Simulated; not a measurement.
# Ag2S4Fe2, PBE +U: a self-consistent calculation at fixed positions

Program: an electronic-structure code (development build), plane waves with its own PAW datasets. The cell matches entry 1509337 of the Crystallography Open Database, at 1.002 times its volume per atom.

## Input

Lengths are in Å, energies in eV and positions fractional. Keys for the starting density, mixing and convergence are left out.

```yaml
crystal:
  lattice:
    - [-2.83217739, 2.83217739, 5.15396239]
    - [2.83217739, -2.83217739, 5.15396239]
    - [2.83217739, 2.83217739, -5.15396239]
  atoms:
    - { symbol: Ag, position: [0.0, 0.0, 0.0] }
    - { symbol: Ag, position: [0.75, 0.25, 0.5] }
    - { symbol: S, position: [0.375, 0.415, 0.54] }
    - { symbol: S, position: [0.585, 0.125, 0.96] }
    - { symbol: S, position: [0.875, 0.835, 0.46] }
    - { symbol: S, position: [0.165, 0.625, 0.04] }
    - { symbol: Fe, position: [0.5, 0.5, 0.0], spin: 4.0 }
    - { symbol: Fe, position: [0.25, 0.75, 0.5], spin: 4.0 }
kpoints:
  mp_grid: { grid: [4, 4, 5], shift: [0.0, 0.0, 0.0] }
magnetization:
  spin_polarized: true
scf:
  occupations: { method: tetrahedron }
  lower_state_search: full
hamiltonian:
  pseudopotentials: { kind: paw }
  xc: pbe
  hubbard:
    projectors: all-electron-ortho-atomic
    sites: [{ species: Fe, l: d, u_eff: 4.59 }]
basis:
  ecutwfc: 420
```

## Result

- Free energy: -27747.6973 eV per cell, -3468.4622 eV per atom (its zero depends on the PAW datasets)
- Valence electrons: 94
- k-points at the start of the run: 42 (the crystal's symmetry wasn't imposed)
- Spin: collinear
- Total spin moment of the cell: about 0.0 μB

Electrons near each atom are the smooth valence density's integral over a sphere (radii in Å: Ag 1.40, S 1.32, Fe 1.40). The spheres may overlap, only waves up to 11 Å⁻¹ are summed, and the values aren't ionic charges. The spin moments are the program's own, from other spheres that don't overlap.

| Atom | Electrons | Spin moment, μB |
|---|---|---|
| Ag 1 | 18.06 | 0.00 |
| Ag 2 | 18.06 | 0.00 |
| S 3 | 5.49 | 0.00 |
| S 4 | 5.49 | 0.00 |
| S 5 | 5.49 | 0.00 |
| S 6 | 5.49 | 0.00 |
| Fe 7 | 15.58 | -3.51 |
| Fe 8 | 15.58 | 3.51 |

Long-wave Fourier components of the smooth valence density, as its integral over the cell times exp(-iG·r), in electrons:

| h k l | d, Å | Re | Im |
|---|---|---|---|
| 0 1 0 | 4.964 | 0.81 | -0.81 |
| 0 1 -1 | 4.964 | 0.81 | 0.81 |
| 1 0 0 | 4.964 | 0.81 | 0.81 |
| 1 0 -1 | 4.964 | 0.81 | -0.81 |
| 0 2 -1 | 3.163 | 49.3 | -11.1 |
| 1 1 0 | 3.163 | 49.3 | 11.1 |
| 1 1 -2 | 3.163 | 49.3 | 11.1 |
| 2 0 -1 | 3.163 | 49.3 | -11.1 |
| 1 2 -2 | 2.938 | 2.26 | -2.26 |
| 1 2 -1 | 2.938 | 2.26 | 2.26 |
| 2 1 -2 | 2.938 | 2.26 | 2.26 |
| 2 1 -1 | 2.938 | 2.26 | -2.26 |
| 1 -1 1 | 2.832 | 37.1 | 0.00 |
| 1 -1 -1 | 2.832 | 37.1 | 0.00 |

This state isn't known to be the ground state.
